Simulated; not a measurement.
# Ti2O4, r2SCAN0: a self-consistent calculation at fixed positions

Program: an electronic-structure code (development build), plane waves with its own PAW datasets. The cell is strained, with displaced atoms. It was generated, and needn't be a real material.

## Input

Lengths are in Å, energies in eV and positions fractional. Keys for the starting density, mixing and convergence are left out.

```yaml
crystal:
  lattice:
    - [-1.98136426, 1.93628195, 4.90753105]
    - [1.94390659, -1.98380784, 4.91153293]
    - [1.92863843, 1.931082, -4.92642146]
  atoms:
    - { symbol: Ti, position: [0.99454693, 0.0004422, 0.99676766], spin: 1.0 }
    - { symbol: Ti, position: [0.74292686, 0.23764431, 0.48367147], spin: 1.0 }
    - { symbol: O, position: [0.17035287, 0.1759783, 0.99576196] }
    - { symbol: O, position: [0.93085488, 0.4343514, 0.50721719] }
    - { symbol: O, position: [0.56770681, 0.06954179, 0.49615771] }
    - { symbol: O, position: [0.83136665, 0.81784715, 0.99531515] }
kpoints:
  mp_grid: { grid: [3, 3, 4], shift: [0, 0, 0] }
magnetization:
  spin_polarized: true
scf:
  occupations: { method: fermi_dirac }
hamiltonian:
  pseudopotentials: { kind: paw }
  xc: r2scan0
basis:
  ecutwfc: 500
```

## Result

The hybrid ran on the mesh above. Its free energy and density were then corrected to a 5×5×7 mesh, by adding the change that an r2SCAN run showed between the two meshes.

- Free energy: -7284.7777 eV per cell, -1214.1296 eV per atom (its zero depends on the PAW datasets)
- Valence electrons: 48
- k-points at the start of the run: 19
- Spin: collinear, with every site's spin moment under 0.01 μB

Electrons near each atom are the smooth valence density's integral over a sphere (radii in Å: Ti 1.40, O 0.95). The spheres may overlap, only waves up to 11 Å⁻¹ are summed, and the values aren't ionic charges.

| Atom | Electrons |
|---|---|
| Ti 1 | 12.57 |
| Ti 2 | 12.15 |
| O 3 | 5.91 |
| O 4 | 5.88 |
| O 5 | 5.89 |
| O 6 | 5.92 |

Long-wave Fourier components of the smooth valence density, as its integral over the cell times exp(-iG·r), in electrons:

| h k l | d, Å | Re | Im |
|---|---|---|---|
| 1 1 -1 | 4.909 | 0.59 | 0.04 |
| 1 0 -1 | 3.611 | 12.5 | -12.5 |
| 0 1 -1 | 3.610 | 12.5 | 12.2 |
| 0 1 0 | 3.592 | 12.9 | -12.0 |
| 1 0 0 | 3.585 | 12.5 | 12.3 |
| 1 -1 0 | 2.774 | -0.01 | 0.10 |
| 0 0 1 | 2.699 | 0.05 | -0.22 |
| 1 2 -2 | 2.510 | -1.89 | 1.89 |
| 2 1 -2 | 2.509 | -1.55 | -1.26 |
| 1 2 -1 | 2.490 | -2.48 | -1.71 |
| 2 1 -1 | 2.486 | -1.58 | 2.14 |
| 2 2 -2 | 2.455 | 7.52 | 0.42 |
| 0 2 -1 | 2.417 | 2.08 | 0.18 |
| 2 0 -1 | 2.413 | 2.87 | 0.27 |

This state isn't known to be the ground state. A hybrid can settle in a wrong state on a partly filled d or f shell, so these values are doubtful.
